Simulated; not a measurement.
# Ag4F8Cd2V6, PBE: a self-consistent calculation at fixed positions

Program: an electronic-structure code (development build), plane waves with its own PAW datasets. The cell is a stack of two films. It was generated, and needn't be a real material.

## Input

Lengths are in Å, energies in eV and positions fractional. Keys for the starting density, mixing and convergence are left out.

```yaml
crystal:
  lattice:
    - [5.005608, 0.003758, 0.011676]
    - [-0.003594, -4.983535, 0.124112]
    - [0.035941, -0.399424, 16.3064]
  atoms:
    - { symbol: Ag, position: [0.292358, 0.850011, 0.092979] }
    - { symbol: Ag, position: [0.294167, 0.317351, 0.286938] }
    - { symbol: Ag, position: [0.765575, 0.370808, 0.091393] }
    - { symbol: Ag, position: [0.799297, 0.854249, 0.29185] }
    - { symbol: F, position: [0.45846, 0.03887, 0.239256] }
    - { symbol: F, position: [0.07361, 0.177741, 0.040539] }
    - { symbol: F, position: [0.57339, 0.516284, 0.338746] }
    - { symbol: F, position: [0.953921, 0.683489, 0.14548] }
    - { symbol: F, position: [0.110005, 0.665602, 0.342517] }
    - { symbol: F, position: [0.484656, 0.551348, 0.136014] }
    - { symbol: F, position: [0.99806, 0.124619, 0.239675] }
    - { symbol: F, position: [0.609397, 0.032636, 0.049936] }
    - { symbol: Cd, position: [0.215564, 0.546704, 0.613823] }
    - { symbol: Cd, position: [0.189487, 0.577775, 0.8941] }
    - { symbol: V, position: [0.178077, 0.065525, 0.469429] }
    - { symbol: V, position: [0.166204, 0.065678, 0.749423] }
    - { symbol: V, position: [0.671777, 0.548757, 0.463251] }
    - { symbol: V, position: [0.663067, 0.575791, 0.75717] }
    - { symbol: V, position: [0.69047, 0.079979, 0.613851] }
    - { symbol: V, position: [0.651537, 0.031267, 0.892926] }
kpoints:
  mp_grid: { grid: [4, 4, 2], shift: [0.0, 0.0, 0.0] }
magnetization:
  spin_polarized: false
scf:
  occupations: { method: fermi_dirac }
  lower_state_search: "off"
hamiltonian:
  pseudopotentials: { kind: paw }
  xc: pbe
basis:
  ecutwfc: 420
```

## Result

- Free energy: -70782.8417 eV per cell, -3539.1421 eV per atom (its zero depends on the PAW datasets)
- Energy extrapolated to zero smearing: -70782.2986 eV per cell
- Valence electrons: 250
- k-points at the start of the run: 20
- Spin: not polarised

Electrons near each atom are the smooth valence density's integral over a sphere (radii in Å: Ag 1.40, F 0.96, Cd 1.40, V 1.40). The spheres may overlap, only waves up to 11 Å⁻¹ are summed, and the values aren't ionic charges.

| Atom | Electrons |
|---|---|
| Ag 1 | 18.48 |
| Ag 2 | 18.71 |
| Ag 3 | 18.56 |
| Ag 4 | 18.50 |
| F 5 | 6.79 |
| F 6 | 6.69 |
| F 7 | 6.75 |
| F 8 | 6.70 |
| F 9 | 6.69 |
| F 10 | 6.84 |
| F 11 | 6.81 |
| F 12 | 6.74 |
| Cd 13 | 18.56 |
| Cd 14 | 18.53 |
| V 15 | 11.42 |
| V 16 | 11.44 |
| V 17 | 11.52 |
| V 18 | 11.44 |
| V 19 | 11.43 |
| V 20 | 11.41 |

Long-wave Fourier components of the smooth valence density, as its integral over the cell times exp(-iG·r), in electrons:

| h k l | d, Å | Re | Im |
|---|---|---|---|
| 0 0 1 | 16.291 | 14.3 | -35.4 |
| 0 0 2 | 8.146 | -18.2 | -15.6 |
| 0 0 3 | 5.430 | 8.31 | 1.63 |
| 1 0 0 | 5.006 | -2.83 | -14.1 |
| 0 1 0 | 4.979 | -8.28 | 5.59 |
| 0 1 1 | 4.829 | 6.15 | -5.72 |
| 1 0 1 | 4.791 | 6.55 | 3.97 |
| 1 0 -1 | 4.779 | -9.10 | 1.17 |
| 0 1 -1 | 4.697 | 9.62 | 8.76 |
| 0 1 2 | 4.345 | -10.3 | -4.84 |
| 1 0 2 | 4.274 | 0.93 | 2.16 |
| 1 0 -2 | 4.256 | -1.91 | -1.71 |
| 0 1 -2 | 4.158 | 3.36 | 0.32 |
| 0 0 4 | 4.073 | -21.0 | -42.1 |

This state isn't known to be the ground state.
